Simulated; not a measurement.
# Pb2Ni3S2, PBE with spin-orbit coupling: a self-consistent calculation at fixed positions

Program: an electronic-structure code (development build), plane waves with its own PAW datasets. The cell is strained, with displaced atoms. It was generated, and needn't be a real material.

## Input

Lengths are in Å, energies in eV and positions fractional. Keys for the starting density, mixing and convergence are left out.

```yaml
crystal:
  lattice:
    - [2.76607, -1.60207, -4.60918]
    - [0.014655, 3.13752, -4.576648]
    - [2.790523, 1.633111, 4.61318]
  atoms:
    - { symbol: Pb, position: [0.95362, 0.020592, 0.010299] }
    - { symbol: Pb, position: [0.519062, 0.49051, 0.533106] }
    - { symbol: Ni, position: [0.449135, 0.014354, 0.464649], spin: 2, spin_axis: [0.49535, 0.2899, 0.81889] }
    - { symbol: Ni, position: [0.00257, 0.418763, 0.409323], spin: 2, spin_axis: [0.49535, 0.2899, 0.81889] }
    - { symbol: Ni, position: [0.03943, 0.023274, 0.548865], spin: 2, spin_axis: [0.49535, 0.2899, 0.81889] }
    - { symbol: S, position: [0.274635, 0.348118, 0.905054] }
    - { symbol: S, position: [0.732654, 0.740575, 0.20034] }
kpoints:
  mp_grid: { grid: [4, 4, 4], shift: [0.0, 0.0, 0.5] }
magnetization:
  noncollinear: true
  spin_orbit: true
scf:
  occupations: { method: fermi_dirac }
hamiltonian:
  pseudopotentials: { kind: paw_fr }
  xc: pbe
basis:
  ecutwfc: 420
```

## Result

- Free energy: -43214.6069 eV per cell, -6173.5153 eV per atom (its zero depends on the PAW datasets)
- Energy extrapolated to zero smearing: -43214.5424 eV per cell
- Valence electrons: 94
- k-points at the start of the run: 64
- Spin: spinor wavefunctions, with every site's spin moment under 0.01 μB

Electrons near each atom are the smooth valence density's integral over a sphere (radii in Å: Pb 1.40, Ni 1.38, S 1.32). The spheres may overlap, only waves up to 11 Å⁻¹ are summed, and the values aren't ionic charges.

| Atom | Electrons |
|---|---|
| Pb 1 | 12.20 |
| Pb 2 | 12.05 |
| Ni 3 | 17.87 |
| Ni 4 | 18.21 |
| Ni 5 | 17.80 |
| S 6 | 5.31 |
| S 7 | 5.56 |

Long-wave Fourier components of the smooth valence density, as its integral over the cell times exp(-iG·r), in electrons:

| h k l | d, Å | Re | Im |
|---|---|---|---|
| 1 1 -1 | 4.599 | 14.2 | 1.06 |
| 0 0 1 | 4.563 | -38.7 | -7.43 |
| 1 0 0 | 4.520 | 14.6 | -4.88 |
| 0 1 0 | 4.475 | 14.8 | -12.6 |
| 1 0 -1 | 3.941 | -0.59 | 11.1 |
| 1 1 0 | 3.936 | -1.73 | -13.6 |
| 0 1 -1 | 3.915 | -2.80 | 2.83 |
| 1 1 -2 | 2.817 | 5.65 | 19.3 |
| 2 1 -1 | 2.804 | 5.75 | 2.59 |
| 1 0 1 | 2.778 | 5.11 | 4.90 |
| 1 2 -1 | 2.773 | 6.20 | -2.63 |
| 0 1 1 | 2.767 | -3.15 | 11.8 |
| 1 -1 0 | 2.740 | 6.67 | 2.71 |
| 2 1 -2 | 2.402 | 15.6 | 10.8 |

This state isn't known to be the ground state.
